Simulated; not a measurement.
# Sr4O8Ta2, r2SCAN: a self-consistent calculation at fixed positions

Program: an electronic-structure code (development build), plane waves with its own PAW datasets. The cell is a known structure type with other elements put in, at an estimated volume. It was generated, and needn't be a real material.

## Input

Lengths are in Å, energies in eV and positions fractional. Keys for the starting density, mixing and convergence are left out.

```yaml
crystal:
  lattice:
    - [5.634578, 3.439791, 0.0]
    - [5.634578, -3.439791, 0.0]
    - [0.058408, 0.0, -5.770044]
  atoms:
    - { symbol: Sr, position: [0.652, 0.946, 0.754] }
    - { symbol: Sr, position: [0.054, 0.348, 0.746] }
    - { symbol: Sr, position: [0.348, 0.054, 0.246] }
    - { symbol: Sr, position: [0.946, 0.652, 0.254] }
    - { symbol: O, position: [0.2683, 0.9843, 0.8779] }
    - { symbol: O, position: [0.0157, 0.7317, 0.6221] }
    - { symbol: O, position: [0.7317, 0.0157, 0.1221] }
    - { symbol: O, position: [0.9843, 0.2683, 0.3779] }
    - { symbol: Ta, position: [0.32837, 0.67163, 0.75] }
    - { symbol: Ta, position: [0.67163, 0.32837, 0.25] }
    - { symbol: O, position: [0.4929, 0.2925, 0.5585] }
    - { symbol: O, position: [0.7075, 0.5071, 0.9415] }
    - { symbol: O, position: [0.5071, 0.7075, 0.4415] }
    - { symbol: O, position: [0.2925, 0.4929, 0.0585] }
kpoints:
  mp_grid: { grid: [3, 3, 3], shift: [0.5, 0.5, 0.5] }
magnetization:
  spin_polarized: false
scf:
  occupations: { method: gaussian, width: 0.0129 }
  lower_state_search: "off"
hamiltonian:
  pseudopotentials: { kind: paw }
  xc: r2scan
basis:
  ecutwfc: 500
```

## Result

- Free energy: -38673.3565 eV per cell, -2762.3826 eV per atom (its zero depends on the PAW datasets)
- Energy extrapolated to zero smearing: -38673.3556 eV per cell
- Valence electrons: 114
- k-points at the start of the run: 10
- Spin: not polarised

Electrons near each atom are the smooth valence density's integral over a sphere (radii in Å: Sr 1.40, O 0.95, Ta 1.40). The spheres may overlap, only waves up to 11 Å⁻¹ are summed, and the values aren't ionic charges.

| Atom | Electrons |
|---|---|
| Sr 1 | 8.27 |
| Sr 2 | 8.27 |
| Sr 3 | 8.27 |
| Sr 4 | 8.27 |
| O 5 | 5.75 |
| O 6 | 5.75 |
| O 7 | 5.75 |
| O 8 | 5.75 |
| Ta 9 | 10.99 |
| Ta 10 | 10.99 |
| O 11 | 5.65 |
| O 12 | 5.65 |
| O 13 | 5.65 |
| O 14 | 5.65 |

Long-wave Fourier components of the smooth valence density, as its integral over the cell times exp(-iG·r), in electrons:

| h k l | d, Å | Re | Im |
|---|---|---|---|
| 1 0 0 | 5.872 | -8.50 | 0.00 |
| 0 1 0 | 5.872 | -8.50 | 0.00 |
| 1 1 0 | 5.634 | 0.08 | 0.00 |
| 0 1 1 | 4.126 | -11.8 | 0.00 |
| 1 0 1 | 4.126 | 11.8 | 0.00 |
| 0 1 -1 | 4.105 | 15.2 | 0.00 |
| 1 0 -1 | 4.105 | -15.2 | 0.00 |
| 1 -1 0 | 3.440 | -12.3 | 0.00 |
| 1 2 0 | 3.297 | -18.6 | 0.00 |
| 2 1 0 | 3.297 | -18.6 | 0.00 |
| 1 -1 1 | 2.955 | -9.78 | 0.00 |
| 1 -1 -1 | 2.955 | 9.78 | 0.00 |
| 2 0 0 | 2.936 | -1.54 | 0.00 |
| 0 2 0 | 2.936 | -1.54 | 0.00 |

This state isn't known to be the ground state.
